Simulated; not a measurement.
# V4Zn12, a composed functional: a self-consistent calculation at fixed positions

Program: an electronic-structure code (development build), plane waves with its own PAW datasets. The cell is a slab in vacuum. It was generated, and needn't be a real material.

## Input

Lengths are in Å, energies in eV and positions fractional. Keys for the starting density, mixing and convergence are left out.

```yaml
crystal:
  lattice:
    - [3.888156, 0.0, 0.0]
    - [-0.059459, -3.8342, 0.0]
    - [0.0, 0.0, 30.78169775]
  atoms:
    - { symbol: V, position: [0.986763, 0.005124, 0.27613812] }
    - { symbol: V, position: [0.03723, 0.025057, 0.40443261] }
    - { symbol: V, position: [0.014411, 0.00912, 0.53111818] }
    - { symbol: V, position: [0.028163, 0.989114, 0.66859361] }
    - { symbol: Zn, position: [0.460593, 0.479035, 0.28661593] }
    - { symbol: Zn, position: [0.514091, 0.476078, 0.41497009] }
    - { symbol: Zn, position: [0.532103, 0.482883, 0.53915827] }
    - { symbol: Zn, position: [0.600386, 0.448015, 0.66045623] }
    - { symbol: Zn, position: [0.488328, 0.01062, 0.34131332] }
    - { symbol: Zn, position: [0.501552, 0.992715, 0.47297438] }
    - { symbol: Zn, position: [0.538554, 0.949781, 0.59776281] }
    - { symbol: Zn, position: [0.568984, 0.960214, 0.71620912] }
    - { symbol: Zn, position: [0.045421, 0.561376, 0.349425] }
    - { symbol: Zn, position: [0.022708, 0.544031, 0.47612341] }
    - { symbol: Zn, position: [0.037191, 0.41615, 0.6072347] }
    - { symbol: Zn, position: [0.997925, 0.447261, 0.72386189] }
kpoints:
  mp_grid: { grid: [5, 5, 1], shift: [0.0, 0.0, 0.0] }
magnetization:
  spin_polarized: false
scf:
  occupations: { method: fermi_dirac }
  lower_state_search: "off"
hamiltonian:
  pseudopotentials: { kind: paw }
  xc:
    exchange: { pbe: { weight: 1.0, kappa: 1.162, mu: 0.2104 } }
    correlation: lda
efield:
  axis: 3
  dipole_correction: true
basis:
  ecutwfc: 420
```

## Result

- Free energy: -51956.2277 eV per cell, -3247.2642 eV per atom (its zero depends on the PAW datasets)
- Energy extrapolated to zero smearing: -51956.0359 eV per cell
- Valence electrons: 196
- k-points at the start of the run: 13
- Spin: not polarised

Electrons near each atom are the smooth valence density's integral over a sphere (radii in Å: V 1.40, Zn 1.40). The spheres may overlap, only waves up to 11 Å⁻¹ are summed, and the values aren't ionic charges.

| Atom | Electrons |
|---|---|
| V 1 | 11.74 |
| V 2 | 12.07 |
| V 3 | 12.12 |
| V 4 | 12.37 |
| Zn 5 | 11.43 |
| Zn 6 | 11.48 |
| Zn 7 | 11.45 |
| Zn 8 | 11.70 |
| Zn 9 | 11.50 |
| Zn 10 | 11.52 |
| Zn 11 | 11.43 |
| Zn 12 | 11.56 |
| Zn 13 | 11.51 |
| Zn 14 | 11.54 |
| Zn 15 | 11.47 |
| Zn 16 | 11.37 |

Long-wave Fourier components of the smooth valence density, as the integral over the cell of the density times exp(-iG·r), in electrons:

| h k l | d, Å | Re | Im |
|---|---|---|---|
| 0 0 1 | 30.782 | -123 | 3.30 |
| 0 0 2 | 15.391 | -3.39 | -2.30 |
| 0 0 3 | 10.261 | 43.9 | -2.03 |
| 0 0 4 | 7.695 | 2.60 | 4.50 |
| 0 0 5 | 6.156 | -31.5 | -2.12 |
| 0 0 6 | 5.130 | 4.49 | -2.12 |
| 0 0 7 | 4.397 | 18.0 | 3.29 |
| 1 0 0 | 3.888 | 3.28 | 1.48 |
| 1 0 1 | 3.857 | -12.7 | 3.38 |
| 1 0 -1 | 3.857 | 13.0 | -2.19 |
| 0 0 8 | 3.848 | 1.37 | -0.76 |
| 0 1 0 | 3.834 | 3.60 | -5.11 |
| 0 1 1 | 3.805 | 2.67 | 1.10 |
| 0 1 -1 | 3.805 | -5.52 | 3.44 |

This state isn't known to be the ground state.
